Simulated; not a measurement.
# Os2O4Mn, a composed functional: a self-consistent calculation at fixed positions

Program: an electronic-structure code (development build), plane waves with its own PAW datasets. The cell is a crystal's, with a point defect. It was generated, and needn't be a real material.

## Input

Lengths are in Å, energies in eV and positions fractional. Keys for the starting density, mixing and convergence are left out.

```yaml
crystal:
  lattice:
    - [4.753692, -0.053344, -0.089554]
    - [-0.053344, 4.966702, -0.062978]
    - [-0.063358, -0.044556, 3.448755]
  atoms:
    - { symbol: Os, position: [0.96854, 0.004739, 0.995081] }
    - { symbol: Os, position: [0.503692, 0.456275, 0.51325] }
    - { symbol: O, position: [0.298249, 0.280468, 0.968317] }
    - { symbol: O, position: [0.198814, 0.819154, 0.478273] }
    - { symbol: O, position: [0.680805, 0.695697, 0.991007] }
    - { symbol: O, position: [0.828374, 0.181882, 0.553797] }
    - { symbol: Mn, position: [0.994072, 0.489457, 0.127094] }
kpoints:
  mp_grid: { grid: [3, 2, 4], shift: [0, 0, 0] }
magnetization:
  spin_polarized: false
scf:
  occupations: { method: fermi_dirac }
hamiltonian:
  pseudopotentials: { kind: paw }
  xc: { exchange: pbe, correlation: pbe, exx: { coeff: 0.142 } }
basis:
  ecutwfc: 420
```

## Result

The hybrid ran on the mesh above. Its free energy and density were then corrected to a 4×4×5 mesh, by adding the change that a PBE run showed between the two meshes.

- Free energy: -28925.2494 eV per cell, -4132.1785 eV per atom (its zero depends on the PAW datasets)
- Valence electrons: 71
- k-points at the start of the run: 14
- Spin: not polarised

Electrons near each atom are the smooth valence density's integral over a sphere (radii in Å: Os 1.40, O 0.95, Mn 1.40). The spheres may overlap, only waves up to 11 Å⁻¹ are summed, and the values aren't ionic charges.

| Atom | Electrons |
|---|---|
| Os 1 | 15.15 |
| Os 2 | 14.68 |
| O 3 | 5.73 |
| O 4 | 5.54 |
| O 5 | 5.71 |
| O 6 | 5.74 |
| Mn 7 | 15.20 |

Long-wave Fourier components of the smooth valence density, as its integral over the cell times exp(-iG·r), in electrons:

| h k l | d, Å | Re | Im |
|---|---|---|---|
| 0 1 0 | 4.965 | -10.6 | -4.84 |
| 1 0 0 | 4.750 | 12.7 | 2.52 |
| 1 -1 0 | 3.472 | 11.5 | 0.05 |
| 0 0 1 | 3.446 | 7.98 | -4.74 |
| 1 1 0 | 3.394 | 10.4 | 1.08 |
| 0 1 -1 | 2.866 | 2.07 | -5.61 |
| 1 0 -1 | 2.841 | 18.6 | 9.56 |
| 0 1 1 | 2.797 | 6.01 | 8.06 |
| 1 0 1 | 2.741 | 15.9 | -5.31 |
| 0 2 0 | 2.482 | 11.0 | 3.66 |
| 1 1 -1 | 2.474 | -18.1 | -8.65 |
| 1 -1 -1 | 2.457 | 7.02 | -4.26 |
| 1 -1 1 | 2.435 | 5.02 | 11.4 |
| 2 0 0 | 2.375 | 11.5 | 3.11 |

This state isn't known to be the ground state.
